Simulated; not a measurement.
# Li4S4H4Sc6Co2C8, a composed functional: a self-consistent calculation at fixed positions

Program: an electronic-structure code (development build), plane waves with its own PAW datasets. The cell is a stack of two films. It was generated, and needn't be a real material.

## Input

Lengths are in Å, energies in eV and positions fractional. Keys for the starting density, mixing and convergence are left out.

```yaml
crystal:
  lattice:
    - [4.171211, 0.102824, -0.00493]
    - [0.053786, 3.777181, 0.046104]
    - [-0.029381, 0.311695, 24.704337]
  atoms:
    - { symbol: Li, position: [0.507607, 0.587413, 0.095825] }
    - { symbol: Li, position: [0.531034, 0.588851, 0.348364] }
    - { symbol: Li, position: [0.510142, 0.596008, 0.220602] }
    - { symbol: Li, position: [0.518906, 0.597111, 0.476692] }
    - { symbol: S, position: [0.47173, 0.081152, 0.031754] }
    - { symbol: S, position: [0.487058, 0.088731, 0.28665] }
    - { symbol: S, position: [0.018643, 0.567781, 0.157584] }
    - { symbol: S, position: [0.01832, 0.554786, 0.409892] }
    - { symbol: H, position: [0.982664, 0.206033, 0.157008] }
    - { symbol: H, position: [0.995644, 0.219024, 0.410015] }
    - { symbol: H, position: [0.152283, 0.070806, 0.030398] }
    - { symbol: H, position: [0.155747, 0.068286, 0.282954] }
    - { symbol: Sc, position: [0.995535, 0.747891, 0.721555] }
    - { symbol: Sc, position: [0.498643, 0.248174, 0.955424] }
    - { symbol: Sc, position: [0.492761, 0.770768, 0.626158] }
    - { symbol: Sc, position: [0.009568, 0.269925, 0.865893] }
    - { symbol: Sc, position: [0.000129, 0.242653, 0.570301] }
    - { symbol: Sc, position: [0.487209, 0.739313, 0.80888] }
    - { symbol: Co, position: [0.505191, 0.258786, 0.721182] }
    - { symbol: Co, position: [0.990709, 0.743825, 0.952875] }
    - { symbol: C, position: [0.670548, 0.749748, 0.535852] }
    - { symbol: C, position: [0.166681, 0.257675, 0.778031] }
    - { symbol: C, position: [0.313625, 0.759284, 0.538963] }
    - { symbol: C, position: [0.823953, 0.257466, 0.776694] }
    - { symbol: C, position: [0.834866, 0.279092, 0.661078] }
    - { symbol: C, position: [0.324992, 0.76868, 0.893932] }
    - { symbol: C, position: [0.148077, 0.256433, 0.657404] }
    - { symbol: C, position: [0.64964, 0.771095, 0.890448] }
kpoints:
  mp_grid: { grid: [4, 5, 1], shift: [0.5, 0.0, 0.5] }
magnetization:
  spin_polarized: false
scf:
  occupations: { method: fermi_dirac }
  lower_state_search: "off"
hamiltonian:
  pseudopotentials: { kind: paw }
  xc: { exchange: r2scan, correlation: pbesol }
basis:
  ecutwfc: 500
```

## Result

- Free energy: -29686.2784 eV per cell, -1060.2242 eV per atom (its zero depends on the PAW datasets)
- Energy extrapolated to zero smearing: -29686.1556 eV per cell
- Valence electrons: 172
- k-points at the start of the run: 10
- Spin: not polarised

Electrons near each atom are the smooth valence density's integral over a sphere (radii in Å: Li 1.40, S 1.32, H 0.66, Sc 1.40, Co 1.39, C 1.06). The spheres may overlap, only waves up to 11 Å⁻¹ are summed, and the values aren't ionic charges.

| Atom | Electrons |
|---|---|
| Li 1 | 2.68 |
| Li 2 | 2.74 |
| Li 3 | 2.65 |
| Li 4 | 3.64 |
| S 5 | 5.97 |
| S 6 | 5.53 |
| S 7 | 5.50 |
| S 8 | 5.60 |
| H 9 | 0.72 |
| H 10 | 0.83 |
| H 11 | 0.76 |
| H 12 | 0.71 |
| Sc 13 | 9.72 |
| Sc 14 | 10.19 |
| Sc 15 | 9.70 |
| Sc 16 | 9.79 |
| Sc 17 | 9.67 |
| Sc 18 | 9.91 |
| Co 19 | 17.44 |
| Co 20 | 16.79 |
| C 21 | 3.93 |
| C 22 | 4.21 |
| C 23 | 3.93 |
| C 24 | 4.22 |
| C 25 | 4.36 |
| C 26 | 4.32 |
| C 27 | 4.35 |
| C 28 | 4.28 |

Long-wave Fourier components of the smooth valence density, as its integral over the cell times exp(-iG·r), in electrons:

| h k l | d, Å | Re | Im |
|---|---|---|---|
| 0 0 1 | 24.699 | 12.4 | 62.2 |
| 0 0 2 | 12.349 | -6.63 | 4.02 |
| 0 0 3 | 8.233 | 14.7 | 13.3 |
| 0 0 4 | 6.175 | 8.11 | 17.2 |
| 0 0 5 | 4.940 | -4.42 | 27.4 |
| 1 0 0 | 4.169 | -5.95 | -2.34 |
| 0 0 6 | 4.116 | -12.5 | 1.60 |
| 1 0 -1 | 4.113 | 5.17 | 0.88 |
| 1 0 1 | 4.109 | 3.27 | -3.13 |
| 1 0 -2 | 3.954 | 14.3 | -6.78 |
| 1 0 2 | 3.947 | 14.6 | 6.21 |
| 0 1 0 | 3.774 | -7.64 | 1.78 |
| 0 1 1 | 3.744 | 11.3 | 7.92 |
| 1 0 -3 | 3.724 | -8.92 | -9.96 |

This state isn't known to be the ground state.
